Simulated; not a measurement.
# Nd2Co4, PBE +U: a self-consistent calculation at fixed positions

Program: an electronic-structure code (development build), plane waves with its own PAW datasets. The cell matches entry 1524420 of the Crystallography Open Database, at 0.992 times its volume per atom.

## Input

Lengths are in Å, energies in eV and positions fractional. Keys for the starting density, mixing and convergence are left out.

```yaml
crystal:
  lattice:
    - [0.0, 3.64027902, 3.64027902]
    - [3.64027902, 0.0, 3.64027902]
    - [3.64027902, 3.64027902, 0.0]
  atoms:
    - { symbol: Nd, position: [0.0, 0.0, 0.0], spin: 3.0 }
    - { symbol: Nd, position: [0.25, 0.25, 0.25], spin: 3.0 }
    - { symbol: Co, position: [0.625, 0.625, 0.625], spin: 3.0 }
    - { symbol: Co, position: [0.125, 0.625, 0.625], spin: 3.0 }
    - { symbol: Co, position: [0.625, 0.625, 0.125], spin: 3.0 }
    - { symbol: Co, position: [0.625, 0.125, 0.625], spin: 3.0 }
kpoints:
  mp_grid: { grid: [4, 4, 4], shift: [0.0, 0.0, 0.0] }
magnetization:
  spin_polarized: true
scf:
  occupations: { method: fermi_dirac, width: 0.026 }
hamiltonian:
  pseudopotentials: { kind: paw }
  xc: pbe
  hubbard:
    projectors: all-electron-ortho-atomic
    sites:
      - { species: Co, l: d, u_eff: 6.0 }
      - { species: Nd, l: f, u_eff: 6.95 }
basis:
  ecutwfc: 420
```

## Result

- Free energy: -35153.2629 eV per cell, -5858.8771 eV per atom (its zero depends on the PAW datasets)
- Energy extrapolated to zero smearing: -35153.2617 eV per cell
- Valence electrons: 96
- k-points at the start of the run: 36 (the crystal's symmetry wasn't imposed)
- Spin: collinear
- Total spin moment of the cell: about 0.2 μB

Electrons near each atom are the smooth valence density's integral over a sphere (radii in Å: Nd 1.40, Co 1.39). The spheres may overlap, only waves up to 11 Å⁻¹ are summed, and the values aren't ionic charges. The spin moments are the program's own, from other spheres that don't overlap.

| Atom | Electrons | Spin moment, μB |
|---|---|---|
| Nd 1 | 11.81 | -3.29 |
| Nd 2 | 11.81 | -3.29 |
| Co 3 | 16.70 | 1.86 |
| Co 4 | 16.69 | 1.86 |
| Co 5 | 16.69 | 1.87 |
| Co 6 | 16.70 | 1.86 |

Long-wave Fourier components of the smooth valence density, as its integral over the cell times exp(-iG·r), in electrons:

| h k l | d, Å | Re | Im |
|---|---|---|---|
| 0 1 0 | 4.203 | -11.2 | 11.2 |
| 1 0 0 | 4.203 | -11.3 | 11.3 |
| 0 0 1 | 4.203 | -11.3 | 11.3 |
| 1 1 1 | 4.203 | -11.3 | -11.3 |
| 0 1 -1 | 2.574 | 10.4 | 0.00 |
| 1 0 -1 | 2.574 | 10.4 | 0.00 |
| 1 -1 0 | 2.574 | 10.3 | 0.00 |
| 1 2 1 | 2.574 | 10.3 | 0.00 |
| 2 1 1 | 2.574 | 10.3 | 0.00 |
| 1 1 2 | 2.574 | 10.4 | 0.00 |
| 0 2 1 | 2.195 | 18.5 | 18.5 |
| 1 1 -1 | 2.195 | 18.5 | -18.5 |
| 1 2 0 | 2.195 | 18.5 | 18.5 |
| 1 -1 1 | 2.195 | 18.5 | -18.5 |

This state isn't known to be the ground state. An open f shell has many self-consistent states, and a run often ends in a higher one.
